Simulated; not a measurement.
# S6Tl6B2, PBE: a self-consistent calculation at fixed positions

Program: an electronic-structure code (development build), plane waves with its own PAW datasets. The cell is strained, with displaced atoms. It was generated, and needn't be a real material.

## Input

Lengths are in Å, energies in eV and positions fractional. Keys for the starting density, mixing and convergence are left out.

```yaml
crystal:
  lattice:
    - [5.281542, 0.019022, -0.079266]
    - [0.03389, 9.682095, -0.240904]
    - [-1.014296, -0.167802, 6.432446]
  atoms:
    - { symbol: S, position: [0.634963, 0.25824, 0.432258] }
    - { symbol: S, position: [0.353513, 0.757901, 0.553329] }
    - { symbol: Tl, position: [0.753277, 0.560966, 0.314907] }
    - { symbol: Tl, position: [0.267589, 0.051149, 0.678531] }
    - { symbol: Tl, position: [0.256578, 0.450408, 0.656418] }
    - { symbol: Tl, position: [0.715921, 0.944172, 0.324882] }
    - { symbol: B, position: [0.397232, 0.255848, 0.2611] }
    - { symbol: B, position: [0.603836, 0.734882, 0.750984] }
    - { symbol: S, position: [0.270872, 0.093647, 0.175248] }
    - { symbol: S, position: [0.749633, 0.578326, 0.833203] }
    - { symbol: S, position: [0.745557, 0.903734, 0.849041] }
    - { symbol: S, position: [0.243238, 0.408665, 0.16609] }
    - { symbol: Tl, position: [0.82806, 0.244827, 0.998078] }
    - { symbol: Tl, position: [0.16997, 0.746701, 0.008294] }
kpoints:
  mp_grid: { grid: [4, 2, 3], shift: [0.0, 0.0, 0.5] }
magnetization:
  spin_polarized: false
scf:
  occupations: { method: fermi_dirac }
  lower_state_search: "off"
hamiltonian:
  pseudopotentials: { kind: paw }
  xc: pbe
basis:
  ecutwfc: 420
```

## Result

- Free energy: -74392.4653 eV per cell, -5313.7475 eV per atom (its zero depends on the PAW datasets)
- Energy extrapolated to zero smearing: -74392.4649 eV per cell
- Valence electrons: 120
- k-points at the start of the run: 14
- Spin: not polarised

Electrons near each atom are the smooth valence density's integral over a sphere (radii in Å: S 1.32, Tl 1.40, B 1.15). The spheres may overlap, only waves up to 11 Å⁻¹ are summed, and the values aren't ionic charges.

| Atom | Electrons |
|---|---|
| S 1 | 5.82 |
| S 2 | 5.58 |
| Tl 3 | 11.17 |
| Tl 4 | 11.18 |
| Tl 5 | 11.18 |
| Tl 6 | 11.20 |
| B 7 | 4.10 |
| B 8 | 3.59 |
| S 9 | 5.59 |
| S 10 | 5.54 |
| S 11 | 5.47 |
| S 12 | 5.54 |
| Tl 13 | 11.22 |
| Tl 14 | 11.22 |

Long-wave Fourier components of the smooth valence density, as the integral over the cell of the density times exp(-iG·r), in electrons:

| h k l | d, Å | Re | Im |
|---|---|---|---|
| 0 1 0 | 9.673 | -0.49 | 0.81 |
| 0 0 1 | 6.410 | 2.50 | -2.12 |
| 0 1 -1 | 5.472 | 4.47 | -0.12 |
| 0 1 1 | 5.224 | -2.89 | 0.57 |
| 1 0 0 | 5.205 | -3.81 | -0.27 |
| 0 2 0 | 4.836 | 5.34 | -0.62 |
| 1 -1 0 | 4.586 | -2.17 | -0.49 |
| 1 1 0 | 4.581 | -4.06 | 0.24 |
| 1 0 -1 | 4.427 | -2.95 | 1.60 |
| 1 1 -1 | 4.077 | 6.99 | -2.89 |
| 1 -1 -1 | 3.975 | -6.76 | -1.21 |
| 0 2 -1 | 3.958 | -19.8 | -3.18 |
| 0 2 1 | 3.771 | -19.0 | -0.26 |
| 1 0 1 | 3.741 | 30.1 | 2.70 |

This state isn't known to be the ground state.
